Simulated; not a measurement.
# HgS4Cd, PBE: a self-consistent calculation at fixed positions

Program: an electronic-structure code (development build), plane waves with its own PAW datasets. The cell is strained, with displaced atoms. It was generated, and needn't be a real material.

## Input

Lengths are in Å, energies in eV and positions fractional. Keys for the starting density, mixing and convergence are left out.

```yaml
crystal:
  lattice:
    - [0.155088, -0.008273, 4.404756]
    - [5.867938, -5.854231, 2.418935]
    - [5.740846, 5.882226, -2.007756]
  atoms:
    - { symbol: Hg, position: [0.990947, 0.042892, 0.041866] }
    - { symbol: S, position: [0.410577, 0.999784, 0.268023] }
    - { symbol: S, position: [0.541862, 0.291089, 0.953435] }
    - { symbol: S, position: [0.192375, 0.996687, 0.724436] }
    - { symbol: S, position: [0.879684, 0.725232, 0.0097] }
    - { symbol: Cd, position: [0.711079, 0.509395, 0.493814] }
kpoints:
  mp_grid: { grid: [5, 3, 2], shift: [0.5, 0.5, 0.5] }
magnetization:
  spin_polarized: false
scf:
  occupations: { method: fermi_dirac }
  lower_state_search: "off"
hamiltonian:
  pseudopotentials: { kind: paw }
  xc: pbe
basis:
  ecutwfc: 420
```

## Result

- Free energy: -25667.3957 eV per cell, -4277.8993 eV per atom (its zero depends on the PAW datasets)
- Energy extrapolated to zero smearing: -25667.0996 eV per cell
- Valence electrons: 64
- k-points at the start of the run: 15
- Spin: not polarised

Electrons near each atom are the smooth valence density's integral over a sphere (radii in Å: Hg 1.40, S 1.32, Cd 1.40). The spheres may overlap, only waves up to 11 Å⁻¹ are summed, and the values aren't ionic charges.

| Atom | Electrons |
|---|---|
| Hg 1 | 18.56 |
| S 2 | 5.00 |
| S 3 | 4.90 |
| S 4 | 4.75 |
| S 5 | 4.76 |
| Cd 6 | 18.48 |

Long-wave Fourier components of the smooth valence density, as its integral over the cell times exp(-iG·r), in electrons:

| h k l | d, Å | Re | Im |
|---|---|---|---|
| 0 0 1 | 8.263 | 8.34 | -4.35 |
| 0 1 0 | 8.222 | 7.82 | -3.60 |
| 0 1 -1 | 5.864 | 30.0 | -1.21 |
| 0 1 1 | 5.793 | 30.8 | -9.22 |
| 1 1 0 | 4.210 | 15.0 | -18.9 |
| 0 0 2 | 4.132 | 28.6 | -5.14 |
| 1 1 -1 | 4.122 | 11.2 | 17.4 |
| 1 0 0 | 4.111 | 8.50 | 14.2 |
| 0 2 0 | 4.111 | 29.4 | -8.79 |
| 1 0 -1 | 4.018 | 15.6 | -9.62 |
| 0 1 -2 | 3.710 | -11.1 | 6.96 |
| 0 2 -1 | 3.699 | -7.42 | -0.30 |
| 0 1 2 | 3.674 | -10.6 | -10.7 |
| 0 2 1 | 3.663 | -12.7 | -9.28 |

This state isn't known to be the ground state.
